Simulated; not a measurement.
# Zr, a composed functional: a self-consistent calculation at fixed positions

Program: an electronic-structure code (development build), plane waves with its own PAW datasets. The system is an isolated atom, molecule or cluster in a periodic box.

## Input

Lengths are in Å, energies in eV and positions fractional. Keys for the starting density, mixing and convergence are left out.

```yaml
crystal:
  lattice:
    - [10.099514, 0.0, 0.0]
    - [0.0, 10.099514, 0.0]
    - [0.0, 0.0, 10.099514]
  atoms:
    - { symbol: Zr, position: [0.5, 0.5, 0.5], spin: 2.0 }
kpoints:
  mp_grid: { grid: [1, 1, 1], shift: [0.0, 0.0, 0.0] }
magnetization:
  spin_polarized: true
scf:
  occupations: { method: fermi_dirac }
hamiltonian:
  pseudopotentials: { kind: paw }
  xc: { exchange: r2scan, correlation: pbesol }
basis:
  ecutwfc: 500
```

## Result

- Free energy: -4196.2719 eV per cell, -4196.2719 eV per atom (its zero depends on the PAW datasets)
- Energy extrapolated to zero smearing: -4196.2715 eV per cell
- Valence electrons: 12
- k-points at the start of the run: 1 (the crystal's symmetry wasn't imposed)
- Spin: collinear
- Total spin moment of the cell: about 4.0 μB

Electrons near each atom are the smooth valence density's integral over a sphere (radii in Å: Zr 1.40). The spheres may overlap, only waves up to 11 Å⁻¹ are summed, and the values aren't ionic charges. The spin moments are the program's own, from other spheres that don't overlap.

| Atom | Electrons | Spin moment, μB |
|---|---|---|
| Zr 1 | 10.01 | 3.99 |

Long-wave Fourier components of the smooth valence density, as its integral over the cell times exp(-iG·r), in electrons:

| h k l | d, Å | Re | Im |
|---|---|---|---|
| 0 0 1 | 10.100 | -11.1 | 0.00 |
| 0 1 0 | 10.100 | -11.1 | 0.00 |
| 1 0 0 | 10.100 | -11.1 | 0.00 |
| 0 1 1 | 7.141 | 10.3 | 0.00 |
| 0 1 -1 | 7.141 | 10.3 | 0.00 |
| 1 0 1 | 7.141 | 10.3 | 0.00 |
| 1 0 -1 | 7.141 | 10.3 | 0.00 |
| 1 1 0 | 7.141 | 10.3 | 0.00 |
| 1 -1 0 | 7.141 | 10.3 | 0.00 |
| 1 1 1 | 5.831 | -9.63 | 0.00 |
| 1 1 -1 | 5.831 | -9.59 | 0.00 |
| 1 -1 1 | 5.831 | -9.63 | 0.00 |
| 1 -1 -1 | 5.831 | -9.59 | 0.00 |
| 0 0 2 | 5.050 | 9.05 | 0.00 |

This state isn't known to be the ground state.
